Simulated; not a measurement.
# S8PbMo6, PBE: a self-consistent calculation at fixed positions

Program: an electronic-structure code (development build), plane waves with its own PAW datasets. The cell is strained, with displaced atoms. It was generated, and needn't be a real material.

## Input

Lengths are in Å, energies in eV and positions fractional. Keys for the starting density, mixing and convergence are left out.

```yaml
crystal:
  lattice:
    - [4.525166, 2.695768, 3.842661]
    - [-4.546597, 2.726282, 3.847259]
    - [0.015711, -5.269345, 3.738643]
  atoms:
    - { symbol: S, position: [0.226202, 0.273349, 0.276157] }
    - { symbol: S, position: [0.755309, 0.76869, 0.745854] }
    - { symbol: S, position: [0.393123, 0.118272, 0.735596] }
    - { symbol: S, position: [0.768597, 0.40654, 0.142101] }
    - { symbol: S, position: [0.109967, 0.703106, 0.396144] }
    - { symbol: S, position: [0.631151, 0.892887, 0.233632] }
    - { symbol: S, position: [0.257611, 0.602572, 0.889936] }
    - { symbol: S, position: [0.873998, 0.241287, 0.638668] }
    - { symbol: Pb, position: [0.995892, 0.009613, 0.999324] }
    - { symbol: Mo, position: [0.202342, 0.42708, 0.569235] }
    - { symbol: Mo, position: [0.580434, 0.203145, 0.413062] }
    - { symbol: Mo, position: [0.450253, 0.567865, 0.189641] }
    - { symbol: Mo, position: [0.732925, 0.594771, 0.428503] }
    - { symbol: Mo, position: [0.43209, 0.793443, 0.574431] }
    - { symbol: Mo, position: [0.565268, 0.432856, 0.731502] }
kpoints:
  mp_grid: { grid: [3, 3, 3], shift: [0.5, 0.5, 0.5] }
magnetization:
  spin_polarized: false
scf:
  occupations: { method: fermi_dirac }
  lower_state_search: "off"
hamiltonian:
  pseudopotentials: { kind: paw }
  xc: pbe
basis:
  ecutwfc: 420
```

## Result

- Free energy: -48864.5214 eV per cell, -3257.6348 eV per atom (its zero depends on the PAW datasets)
- Energy extrapolated to zero smearing: -48864.4036 eV per cell
- Valence electrons: 146
- k-points at the start of the run: 14
- Spin: not polarised

Electrons near each atom are the smooth valence density's integral over a sphere (radii in Å: S 1.32, Pb 1.40, Mo 1.40). The spheres may overlap, only waves up to 11 Å⁻¹ are summed, and the values aren't ionic charges.

| Atom | Electrons |
|---|---|
| S 1 | 5.65 |
| S 2 | 5.53 |
| S 3 | 5.59 |
| S 4 | 5.66 |
| S 5 | 5.62 |
| S 6 | 5.58 |
| S 7 | 5.59 |
| S 8 | 5.51 |
| Pb 9 | 11.84 |
| Mo 10 | 13.25 |
| Mo 11 | 12.95 |
| Mo 12 | 13.03 |
| Mo 13 | 13.43 |
| Mo 14 | 12.96 |
| Mo 15 | 13.14 |

Long-wave Fourier components of the smooth valence density, as its integral over the cell times exp(-iG·r), in electrons:

| h k l | d, Å | Re | Im |
|---|---|---|---|
| 0 1 0 | 6.546 | -26.4 | 0.66 |
| 1 0 0 | 6.516 | -28.9 | 3.72 |
| 0 0 1 | 6.461 | -29.3 | 0.01 |
| 1 1 0 | 4.705 | 15.8 | -1.11 |
| 0 1 -1 | 4.602 | 13.1 | -0.31 |
| 1 0 1 | 4.601 | 23.7 | -0.65 |
| 0 1 1 | 4.595 | 17.8 | 2.36 |
| 1 0 -1 | 4.575 | 12.5 | -2.41 |
| 1 -1 0 | 4.536 | 15.3 | 5.88 |
| 1 1 1 | 3.808 | 19.3 | 0.98 |
| 1 1 -1 | 3.798 | 18.1 | -0.79 |
| 1 -1 1 | 3.721 | 14.6 | 1.10 |
| 1 -1 -1 | 3.704 | 15.4 | 3.02 |
| 0 2 0 | 3.273 | 4.90 | -3.10 |

This state isn't known to be the ground state.
